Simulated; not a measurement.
# Ba2Hg2Ge2Se8, PBE: a self-consistent calculation at fixed positions

Program: an electronic-structure code (development build), plane waves with its own PAW datasets. The cell is strained, with displaced atoms. It was generated, and needn't be a real material.

## Input

Lengths are in Å, energies in eV and positions fractional. Keys for the starting density, mixing and convergence are left out.

```yaml
crystal:
  lattice:
    - [-11.165013, -0.00876, -0.010058]
    - [-0.001307, -5.477857, 3.311042]
    - [0.007281, 5.473588, 3.303995]
  atoms:
    - { symbol: Ba, position: [0.997231, 0.015084, 0.997533] }
    - { symbol: Ba, position: [0.476454, 0.985507, 0.990959] }
    - { symbol: Hg, position: [0.741928, 0.609391, 0.269086] }
    - { symbol: Hg, position: [0.24349, 0.270395, 0.599036] }
    - { symbol: Ge, position: [0.757715, 0.277875, 0.689643] }
    - { symbol: Ge, position: [0.255042, 0.693072, 0.263706] }
    - { symbol: Se, position: [0.421614, 0.926988, 0.48734] }
    - { symbol: Se, position: [0.584186, 0.452036, 0.935815] }
    - { symbol: Se, position: [0.085757, 0.920718, 0.43911] }
    - { symbol: Se, position: [0.916075, 0.460451, 0.923296] }
    - { symbol: Se, position: [0.747687, 0.895129, 0.68862] }
    - { symbol: Se, position: [0.256091, 0.679432, 0.887724] }
    - { symbol: Se, position: [0.748441, 0.193073, 0.319395] }
    - { symbol: Se, position: [0.248679, 0.297911, 0.177199] }
kpoints:
  mp_grid: { grid: [2, 3, 3], shift: [0.0, 0.0, 0.5] }
magnetization:
  spin_polarized: false
scf:
  occupations: { method: fermi_dirac }
  lower_state_search: "off"
hamiltonian:
  pseudopotentials: { kind: paw }
  xc: pbe
total_charge: 1
basis:
  ecutwfc: 420
```

## Result

- Free energy: -91886.3001 eV per cell, -6563.3071 eV per atom (its zero depends on the PAW datasets)
- Energy extrapolated to zero smearing: -91886.1863 eV per cell
- Valence electrons: 215
- k-points at the start of the run: 10
- Spin: not polarised

Electrons near each atom are the smooth valence density's integral over a sphere (radii in Å: Ba 1.40, Hg 1.40, Ge 1.40, Se 1.40). The spheres may overlap, only waves up to 11 Å⁻¹ are summed, and the values aren't ionic charges.

| Atom | Electrons |
|---|---|
| Ba 1 | 7.32 |
| Ba 2 | 7.36 |
| Hg 3 | 18.61 |
| Hg 4 | 18.61 |
| Ge 5 | 13.34 |
| Ge 6 | 13.16 |
| Se 7 | 14.99 |
| Se 8 | 15.00 |
| Se 9 | 15.04 |
| Se 10 | 15.08 |
| Se 11 | 15.06 |
| Se 12 | 15.17 |
| Se 13 | 15.13 |
| Se 14 | 15.06 |

Long-wave Fourier components of the smooth valence density, as its integral over the cell times exp(-iG·r), in electrons:

| h k l | d, Å | Re | Im |
|---|---|---|---|
| 1 0 0 | 11.165 | -1.07 | -0.84 |
| 0 1 0 | 5.665 | -4.18 | -6.74 |
| 0 0 1 | 5.659 | -3.59 | -4.89 |
| 2 0 0 | 5.582 | -73.0 | 0.56 |
| 0 1 -1 | 5.476 | -52.1 | -0.47 |
| 1 -1 0 | 5.054 | -9.66 | -6.15 |
| 1 0 -1 | 5.053 | 9.36 | 6.53 |
| 1 1 0 | 5.051 | 9.53 | -12.2 |
| 1 0 1 | 5.043 | -9.38 | 4.10 |
| 1 1 -1 | 4.919 | 18.4 | 2.98 |
| 1 -1 1 | 4.913 | -19.2 | -7.01 |
| 2 0 -1 | 3.979 | 28.6 | -9.98 |
| 2 -1 0 | 3.978 | 24.5 | -11.9 |
| 2 1 0 | 3.975 | 22.5 | 14.6 |

This state isn't known to be the ground state.
